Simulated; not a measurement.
# Gd2Mn4, r2SCAN0: a self-consistent calculation at fixed positions

Program: an electronic-structure code (development build), plane waves with its own PAW datasets. The cell is a known structure type with other elements put in, at an estimated volume. It was generated, and needn't be a real material.

## Input

Lengths are in Å, energies in eV and positions fractional. Keys for the starting density, mixing and convergence are left out.

```yaml
crystal:
  lattice:
    - [0.0, 3.663096, 3.663096]
    - [3.663096, 0.0, 3.663096]
    - [3.663096, 3.663096, 0.0]
  atoms:
    - { symbol: Gd, position: [0.0, 0.0, 0.0], spin: 7.0 }
    - { symbol: Gd, position: [0.25, 0.25, 0.25], spin: 7.0 }
    - { symbol: Mn, position: [0.625, 0.625, 0.625], spin: 4.5 }
    - { symbol: Mn, position: [0.125, 0.625, 0.625], spin: 4.5 }
    - { symbol: Mn, position: [0.625, 0.625, 0.125], spin: 4.5 }
    - { symbol: Mn, position: [0.625, 0.125, 0.625], spin: 4.5 }
kpoints:
  mp_grid: { grid: [3, 3, 3], shift: [0, 0, 0] }
magnetization:
  spin_polarized: true
scf:
  occupations: { method: fermi_dirac }
hamiltonian:
  pseudopotentials: { kind: paw }
  xc: r2scan0
basis:
  ecutwfc: 500
```

## Result

The hybrid ran on the mesh above. Its free energy and density were then corrected to a 4×4×4 mesh, by adding the change that an r2SCAN run showed between the two meshes.

- Free energy: -34296.3819 eV per cell, -5716.0637 eV per atom (its zero depends on the PAW datasets)
- Valence electrons: 96
- Spin: collinear
- Total spin moment of the cell: about 0.3 μB

Electrons near each atom are the smooth valence density's integral over a sphere (radii in Å: Gd 1.40, Mn 1.40). The spheres may overlap, only waves up to 11 Å⁻¹ are summed, and the values aren't ionic charges. The spin moments are the program's own, from other spheres that don't overlap.

| Atom | Electrons | Spin moment, μB |
|---|---|---|
| Gd 1 | 16.02 | 7.30 |
| Gd 2 | 16.02 | -7.24 |
| Mn 3 | 14.59 | 3.97 |
| Mn 4 | 14.59 | 3.97 |
| Mn 5 | 14.58 | -3.95 |
| Mn 6 | 14.58 | -3.95 |

Long-wave Fourier components of the smooth valence density, as its integral over the cell times exp(-iG·r), in electrons:

| h k l | d, Å | Re | Im |
|---|---|---|---|
| 0 0 1 | 4.230 | -4.09 | 4.06 |
| 0 1 0 | 4.230 | -4.09 | 4.06 |
| 1 0 0 | 4.230 | -4.07 | 4.09 |
| 1 1 1 | 4.230 | -4.07 | -4.09 |
| 0 1 1 | 3.663 | 0.00 | -0.03 |
| 0 1 -1 | 2.590 | 18.1 | 0.00 |
| 1 0 -1 | 2.590 | 18.0 | 0.03 |
| 1 1 2 | 2.590 | 18.0 | -0.03 |
| 1 2 1 | 2.590 | 18.0 | -0.03 |
| 1 -1 0 | 2.590 | 18.0 | 0.03 |
| 2 1 1 | 2.590 | 18.1 | 0.00 |
| 0 1 2 | 2.209 | 19.0 | 19.1 |
| 0 2 1 | 2.209 | 19.0 | 19.1 |
| 1 0 2 | 2.209 | 19.1 | 19.0 |

This state isn't known to be the ground state.
